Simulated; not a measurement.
# RbW, r2SCAN: a self-consistent calculation at fixed positions

Program: an electronic-structure code (development build), plane waves with its own PAW datasets. The cell is a known structure type with other elements put in, at an estimated volume. It was generated, and needn't be a real material.

## Input

Lengths are in Å, energies in eV and positions fractional. Keys for the starting density, mixing and convergence are left out.

```yaml
crystal:
  lattice:
    - [0.0, 3.176703, 3.176703]
    - [3.176703, 0.0, 3.176703]
    - [3.176703, 3.176703, 0.0]
  atoms:
    - { symbol: Rb, position: [0.0, 0.0, 0.0] }
    - { symbol: W, position: [0.5, 0.5, 0.5] }
kpoints:
  mp_grid: { grid: [5, 5, 5], shift: [0.0, 0.0, 0.0] }
magnetization:
  spin_polarized: false
scf:
  occupations: { method: gaussian, width: 0.015 }
  lower_state_search: "off"
hamiltonian:
  pseudopotentials: { kind: paw }
  xc: r2scan
basis:
  ecutwfc: 500
```

## Result

- Free energy: -13666.0843 eV per cell, -6833.0422 eV per atom (its zero depends on the PAW datasets)
- Energy extrapolated to zero smearing: -13666.0827 eV per cell
- Valence electrons: 23
- k-points at the start of the run: 10
- Spin: not polarised

Electrons near each atom are the smooth valence density's integral over a sphere (radii in Å: Rb 1.40, W 1.40). The spheres may overlap, only waves up to 11 Å⁻¹ are summed, and the values aren't ionic charges.

| Atom | Electrons |
|---|---|
| Rb 1 | 7.59 |
| W 2 | 12.00 |

Long-wave Fourier components of the smooth valence density, as its integral over the cell times exp(-iG·r), in electrons:

| h k l | d, Å | Re | Im |
|---|---|---|---|
| 0 1 0 | 3.668 | -3.71 | 0.00 |
| 1 0 0 | 3.668 | -3.71 | 0.00 |
| 1 1 1 | 3.668 | -3.71 | 0.00 |
| 0 0 1 | 3.668 | -3.71 | 0.00 |
| 0 1 1 | 3.177 | 12.1 | 0.00 |
| 1 0 1 | 3.177 | 12.1 | 0.00 |
| 1 1 0 | 3.177 | 12.1 | 0.00 |
| 1 2 1 | 2.246 | 7.48 | 0.00 |
| 2 1 1 | 2.246 | 7.48 | 0.00 |
| 0 1 -1 | 2.246 | 7.48 | 0.00 |
| 1 0 -1 | 2.246 | 7.48 | 0.00 |
| 1 1 2 | 2.246 | 7.48 | 0.00 |
| 1 -1 0 | 2.246 | 7.48 | 0.00 |
| 0 1 2 | 1.916 | -2.00 | 0.00 |

A later search on this cell and these settings reached a state 1.2 meV per atom lower, so the state above isn't the ground state.
